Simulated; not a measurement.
# Cu2S2Al2O2, RPBE +U: a self-consistent calculation at fixed positions

Program: an electronic-structure code (development build), plane waves with its own PAW datasets. The cell is a known structure type with other elements put in, then strained and with its atoms displaced. It was generated, and needn't be a real material.

## Input

Lengths are in Å, energies in eV and positions fractional. Keys for the starting density, mixing and convergence are left out.

```yaml
crystal:
  lattice:
    - [3.98825, 0.05048, -0.040179]
    - [0.05048, 3.845689, -0.039473]
    - [-0.090883, -0.089287, 8.624689]
  atoms:
    - { symbol: Cu, position: [0.75127, 0.2555, 0.498639], spin: 1, spin_axis: [0.05487, -0.99804, -0.02992] }
    - { symbol: Cu, position: [0.24425, 0.746661, 0.491545], spin: 1, spin_axis: [-0.33192, -0.7741, -0.53908] }
    - { symbol: S, position: [0.263692, 0.240438, 0.344941] }
    - { symbol: S, position: [0.767459, 0.753562, 0.649066] }
    - { symbol: Al, position: [0.269799, 0.75634, 0.999521] }
    - { symbol: Al, position: [0.735984, 0.247712, 0.990695] }
    - { symbol: O, position: [0.247959, 0.262392, 0.930738] }
    - { symbol: O, position: [0.775355, 0.746684, 0.086824] }
kpoints:
  mp_grid: { grid: [5, 5, 2], shift: [0.5, 0.0, 0.5] }
magnetization:
  noncollinear: true
  spin_orbit: false
scf:
  occupations: { method: fermi_dirac }
hamiltonian:
  pseudopotentials: { kind: paw }
  xc: rpbe
  hubbard:
    projectors: all-electron-ortho-atomic
    sites: [{ species: Cu, l: d, u: 3.43, j: 0.45 }]
basis:
  ecutwfc: 420
```

## Result

- Free energy: -17291.4633 eV per cell, -2161.4329 eV per atom (its zero depends on the PAW datasets)
- Energy extrapolated to zero smearing: -17291.4050 eV per cell
- Valence electrons: 68
- k-points at the start of the run: 50
- Spin: spinor wavefunctions, with every site's spin moment under 0.01 μB

Electrons near each atom are the smooth valence density's integral over a sphere (radii in Å: Cu 1.40, S 1.32, Al 1.40, O 0.95). The spheres may overlap, only waves up to 11 Å⁻¹ are summed, and the values aren't ionic charges.

| Atom | Electrons |
|---|---|
| Cu 1 | 18.68 |
| Cu 2 | 18.68 |
| S 3 | 5.36 |
| S 4 | 5.33 |
| Al 5 | 2.22 |
| Al 6 | 2.19 |
| O 7 | 5.69 |
| O 8 | 5.61 |

Eigenvalues of the Hubbard occupation matrices (spin and orbital together):

- Cu 1 3d: 0.96 0.96 0.97 0.97 0.97 0.97 0.99 0.99 0.99 0.99
- Cu 2 3d: 0.96 0.96 0.97 0.97 0.97 0.97 0.99 0.99 0.99 0.99

Long-wave Fourier components of the smooth valence density, as its integral over the cell times exp(-iG·r), in electrons:

| h k l | d, Å | Re | Im |
|---|---|---|---|
| 0 0 1 | 8.622 | -28.0 | -1.67 |
| 0 0 2 | 4.311 | 38.0 | 1.46 |
| 1 0 0 | 3.987 | 1.45 | -0.04 |
| 0 1 0 | 3.844 | -1.03 | 0.03 |
| 1 0 -1 | 3.647 | 1.54 | -0.55 |
| 1 0 1 | 3.591 | -1.88 | -0.29 |
| 0 1 -1 | 3.538 | 0.43 | -0.12 |
| 0 1 1 | 3.485 | 0.27 | -0.50 |
| 1 0 -2 | 2.957 | -12.3 | 0.44 |
| 0 1 -2 | 2.898 | -11.6 | -0.55 |
| 1 0 2 | 2.898 | 13.8 | -1.53 |
| 0 0 3 | 2.874 | -22.1 | -2.42 |
| 0 1 2 | 2.841 | 9.12 | -0.81 |
| 1 1 0 | 2.803 | 15.5 | 1.45 |

This state isn't known to be the ground state.
